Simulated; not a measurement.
# CoNbSnIn3Te3, r2SCAN: a self-consistent calculation at fixed positions

Program: an electronic-structure code (development build), plane waves with its own PAW datasets. The cell is a stack of two films. It was generated, and needn't be a real material.

## Input

Lengths are in Å, energies in eV and positions fractional. Keys for the starting density, mixing and convergence are left out.

```yaml
crystal:
  lattice:
    - [4.223775, 0.006237, 0.000766]
    - [0.00882, 6.015056, 0.025066]
    - [0.001709, 0.039524, 9.430073]
  atoms:
    - { symbol: Co, position: [0.639666, 0.088167, 0.132163], spin: 3.0 }
    - { symbol: Nb, position: [0.244955, 0.800154, 0.099308], spin: 1.0 }
    - { symbol: Sn, position: [0.72145, 0.522152, 0.077953], spin: 0.0 }
    - { symbol: In, position: [0.395494, 0.59487, 0.382262], spin: 0.0 }
    - { symbol: In, position: [0.949992, 0.032783, 0.629716], spin: 0.0 }
    - { symbol: In, position: [0.326466, 0.608065, 0.839812], spin: 0.0 }
    - { symbol: Te, position: [0.341274, 0.114325, 0.392195], spin: 0.0 }
    - { symbol: Te, position: [0.911617, 0.537912, 0.566688], spin: 0.0 }
    - { symbol: Te, position: [0.442428, 0.038843, 0.833422], spin: 0.0 }
kpoints:
  mp_grid: { grid: [4, 3, 2], shift: [0.0, 0.5, 0.0] }
magnetization:
  spin_polarized: true
scf:
  occupations: { method: cold, width: 0.0501 }
hamiltonian:
  pseudopotentials: { kind: paw }
  xc: r2scan
basis:
  ecutwfc: 500
```

## Result

- Free energy: -53551.1124 eV per cell, -5950.1236 eV per atom (its zero depends on the PAW datasets)
- Energy extrapolated to zero smearing: -53551.1128 eV per cell
- Valence electrons: 131
- k-points at the start of the run: 14
- Spin: collinear
- Total spin moment of the cell: about 1.0 μB

Electrons near each atom are the smooth valence density's integral over a sphere (radii in Å: Co 1.39, Nb 1.40, Sn 1.40, In 1.40, Te 1.40). The spheres may overlap, only waves up to 11 Å⁻¹ are summed, and the values aren't ionic charges. The spin moments are the program's own, from other spheres that don't overlap.

| Atom | Electrons | Spin moment, μB |
|---|---|---|
| Co 1 | 16.30 | 1.87 |
| Nb 2 | 11.36 | -0.53 |
| Sn 3 | 12.43 | 0.02 |
| In 4 | 11.52 | 0.00 |
| In 5 | 11.45 | -0.01 |
| In 6 | 11.55 | -0.02 |
| Te 7 | 14.16 | 0.02 |
| Te 8 | 14.21 | 0.00 |
| Te 9 | 14.22 | 0.01 |

Long-wave Fourier components of the smooth valence density, as its integral over the cell times exp(-iG·r), in electrons:

| h k l | d, Å | Re | Im |
|---|---|---|---|
| 0 0 1 | 9.430 | 3.74 | -4.78 |
| 0 1 0 | 6.015 | 8.12 | 5.52 |
| 0 1 1 | 5.090 | 3.06 | 6.76 |
| 0 1 -1 | 5.052 | 9.90 | 6.77 |
| 0 0 2 | 4.715 | 8.71 | -10.2 |
| 1 0 0 | 4.224 | -21.1 | -7.17 |
| 1 0 1 | 3.855 | -15.9 | 20.1 |
| 1 0 -1 | 3.854 | -23.1 | -6.86 |
| 0 1 2 | 3.726 | -13.6 | 0.71 |
| 0 1 -2 | 3.696 | -15.4 | 6.47 |
| 1 1 0 | 3.461 | -0.17 | -0.62 |
| 1 -1 0 | 3.452 | -23.3 | -10.3 |
| 1 1 1 | 3.255 | 10.3 | 1.83 |
| 1 -1 -1 | 3.246 | -12.9 | -2.16 |

This state isn't known to be the ground state.
